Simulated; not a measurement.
# Be2, PBE: a self-consistent calculation at fixed positions

Program: an electronic-structure code (development build), plane waves with its own PAW datasets. The system is an isolated atom, molecule or cluster in a periodic box.

## Input

Lengths are in Å, energies in eV and positions fractional. Keys for the starting density, mixing and convergence are left out.

```yaml
crystal:
  lattice:
    - [9.77505, 0.0, 0.0]
    - [0.0, 9.949291, 0.0]
    - [0.0, 0.0, 9.614719]
  atoms:
    - { symbol: Be, position: [0.871432, 0.181696, 0.538132] }
    - { symbol: Be, position: [0.881908, 0.098506, 0.752828] }
kpoints:
  mp_grid: { grid: [1, 1, 1], shift: [0.0, 0.0, 0.0] }
magnetization:
  spin_polarized: false
scf:
  occupations: { method: fermi_dirac }
  lower_state_search: "off"
hamiltonian:
  pseudopotentials: { kind: paw }
  xc: pbe
basis:
  ecutwfc: 420
```

## Result

- Free energy: -178.4128 eV per cell, -89.2064 eV per atom (its zero depends on the PAW datasets)
- Energy extrapolated to zero smearing: -178.4091 eV per cell
- Valence electrons: 4
- k-points at the start of the run: 1
- Spin: not polarised

Electrons near each atom are the smooth valence density's integral over a sphere (radii in Å: Be 1.31). The spheres may overlap, only waves up to 11 Å⁻¹ are summed, and the values aren't ionic charges.

| Atom | Electrons |
|---|---|
| Be 1 | 1.20 |
| Be 2 | 1.20 |

Long-wave Fourier components of the smooth valence density, as its integral over the cell times exp(-iG·r), in electrons:

| h k l | d, Å | Re | Im |
|---|---|---|---|
| 0 1 0 | 9.949 | 2.14 | -2.58 |
| 1 0 0 | 9.775 | 2.49 | 2.43 |
| 0 0 1 | 9.615 | -1.57 | 2.04 |
| 1 1 0 | 6.973 | 2.94 | -0.31 |
| 1 -1 0 | 6.973 | -0.24 | 2.89 |
| 0 1 1 | 6.914 | 0.61 | 2.69 |
| 0 1 -1 | 6.914 | -1.62 | -0.05 |
| 1 0 1 | 6.855 | -2.17 | 0.30 |
| 1 0 -1 | 6.855 | 0.28 | -2.32 |
| 1 1 1 | 5.645 | -1.24 | 2.02 |
| 1 1 -1 | 5.645 | -1.05 | -1.10 |
| 1 -1 1 | 5.645 | -1.00 | -0.92 |
| 1 -1 -1 | 5.645 | 2.06 | -1.33 |
| 0 2 0 | 4.975 | -0.38 | -1.98 |

This state isn't known to be the ground state.
